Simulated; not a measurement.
# CCl3, a composed functional: a self-consistent calculation at fixed positions

Program: an electronic-structure code (development build), plane waves with its own PAW datasets. The system is an isolated atom, molecule or cluster in a periodic box.

## Input

Lengths are in Å, energies in eV and positions fractional. Keys for the starting density, mixing and convergence are left out.

```yaml
crystal:
  lattice:
    - [15.285736, 0.0, 0.0]
    - [0.0, 15.285736, 0.0]
    - [0.0, 0.0, 15.285736]
  atoms:
    - { symbol: C, position: [0.5, 0.5, 0.5] }
    - { symbol: Cl, position: [0.608654079, 0.5, 0.5] }
    - { symbol: Cl, position: [0.44567296, 0.594097193, 0.5] }
    - { symbol: Cl, position: [0.44567296, 0.405902807, 0.5] }
kpoints:
  mp_grid: { grid: [1, 1, 1], shift: [0.0, 0.0, 0.0] }
magnetization:
  spin_polarized: false
scf:
  occupations: { method: fermi_dirac }
  lower_state_search: "off"
hamiltonian:
  pseudopotentials: { kind: paw }
  xc: { exchange: { slater: 0.61, b88: 0.39 }, correlation: pbe }
basis:
  ecutwfc: 420
```

## Result

- Free energy: -3386.7111 eV per cell, -846.6778 eV per atom (its zero depends on the PAW datasets)
- Energy extrapolated to zero smearing: -3386.6418 eV per cell
- Valence electrons: 25
- k-points at the start of the run: 1
- Spin: not polarised

Electrons near each atom are the smooth valence density's integral over a sphere (radii in Å: C 1.06, Cl 1.28). The spheres may overlap, only waves up to 11 Å⁻¹ are summed, and the values aren't ionic charges.

| Atom | Electrons |
|---|---|
| C 1 | 4.43 |
| Cl 2 | 6.44 |
| Cl 3 | 6.44 |
| Cl 4 | 6.44 |

Long-wave Fourier components of the smooth valence density, as its integral over the cell times exp(-iG·r), in electrons:

| h k l | d, Å | Re | Im |
|---|---|---|---|
| 0 0 1 | 15.286 | -24.3 | 0.00 |
| 0 1 0 | 15.286 | -22.0 | 0.00 |
| 1 0 0 | 15.286 | -22.0 | -0.25 |
| 0 1 1 | 10.809 | 21.4 | 0.00 |
| 0 1 -1 | 10.809 | 21.4 | 0.00 |
| 1 0 1 | 10.809 | 21.4 | 0.24 |
| 1 0 -1 | 10.809 | 21.4 | 0.24 |
| 1 1 0 | 10.809 | 19.3 | -0.48 |
| 1 -1 0 | 10.809 | 19.3 | -0.48 |
| 1 1 1 | 8.825 | -18.8 | 0.46 |
| 1 1 -1 | 8.825 | -18.8 | 0.46 |
| 1 -1 1 | 8.825 | -18.8 | 0.46 |
| 1 -1 -1 | 8.825 | -18.8 | 0.46 |
| 0 0 2 | 7.643 | 22.3 | 0.00 |

This state isn't known to be the ground state.
